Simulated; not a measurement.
# Ir4Th2, a composed functional: a self-consistent calculation at fixed positions

Program: an electronic-structure code (development build), plane waves with its own PAW datasets. The cell matches entry 1539213 of the Crystallography Open Database, at 1.033 times its volume per atom.

## Input

Lengths are in Å, energies in eV and positions fractional. Keys for the starting density, mixing and convergence are left out.

```yaml
crystal:
  lattice:
    - [0.0, 3.872421, 3.872421]
    - [3.872421, 0.0, 3.872421]
    - [3.872421, 3.872421, 0.0]
  atoms:
    - { symbol: Ir, position: [0.625, 0.625, 0.625] }
    - { symbol: Ir, position: [0.125, 0.625, 0.625] }
    - { symbol: Ir, position: [0.625, 0.625, 0.125] }
    - { symbol: Ir, position: [0.625, 0.125, 0.625] }
    - { symbol: Th, position: [0.0, 0.0, 0.0] }
    - { symbol: Th, position: [0.25, 0.25, 0.25] }
kpoints:
  mp_grid: { grid: [4, 4, 4], shift: [0.0, 0.0, 0.0] }
magnetization:
  spin_polarized: false
scf:
  occupations: { method: fermi_dirac }
  lower_state_search: "off"
hamiltonian:
  pseudopotentials: { kind: paw }
  xc: { exchange: r2scan, correlation: pbe }
basis:
  ecutwfc: 500
```

## Result

- Free energy: -74276.5522 eV per cell, -12379.4254 eV per atom (its zero depends on the PAW datasets)
- Energy extrapolated to zero smearing: -74276.4577 eV per cell
- Valence electrons: 92
- k-points at the start of the run: 8
- Spin: not polarised

Electrons near each atom are the smooth valence density's integral over a sphere (radii in Å: Ir 1.40, Th 1.40). The spheres may overlap, only waves up to 11 Å⁻¹ are summed, and the values aren't ionic charges.

| Atom | Electrons |
|---|---|
| Ir 1 | 16.10 |
| Ir 2 | 16.10 |
| Ir 3 | 16.10 |
| Ir 4 | 16.10 |
| Th 5 | 8.62 |
| Th 6 | 8.62 |

Long-wave Fourier components of the smooth valence density, as its integral over the cell times exp(-iG·r), in electrons:

| h k l | d, Å | Re | Im |
|---|---|---|---|
| 0 0 1 | 4.471 | -11.8 | 11.8 |
| 0 1 0 | 4.471 | -11.8 | 11.8 |
| 1 0 0 | 4.471 | -11.8 | 11.8 |
| 1 1 1 | 4.471 | -11.8 | -11.8 |
| 0 1 -1 | 2.738 | 5.96 | 0.00 |
| 1 0 -1 | 2.738 | 5.96 | 0.00 |
| 1 1 2 | 2.738 | 5.96 | 0.00 |
| 1 2 1 | 2.738 | 5.96 | 0.00 |
| 1 -1 0 | 2.738 | 5.96 | 0.00 |
| 2 1 1 | 2.738 | 5.96 | 0.00 |
| 1 2 2 | 2.335 | 12.4 | -12.4 |
| 2 1 2 | 2.335 | 12.4 | -12.4 |
| 0 2 1 | 2.335 | 12.4 | 12.4 |
| 2 0 1 | 2.335 | 12.4 | 12.4 |

This state isn't known to be the ground state.
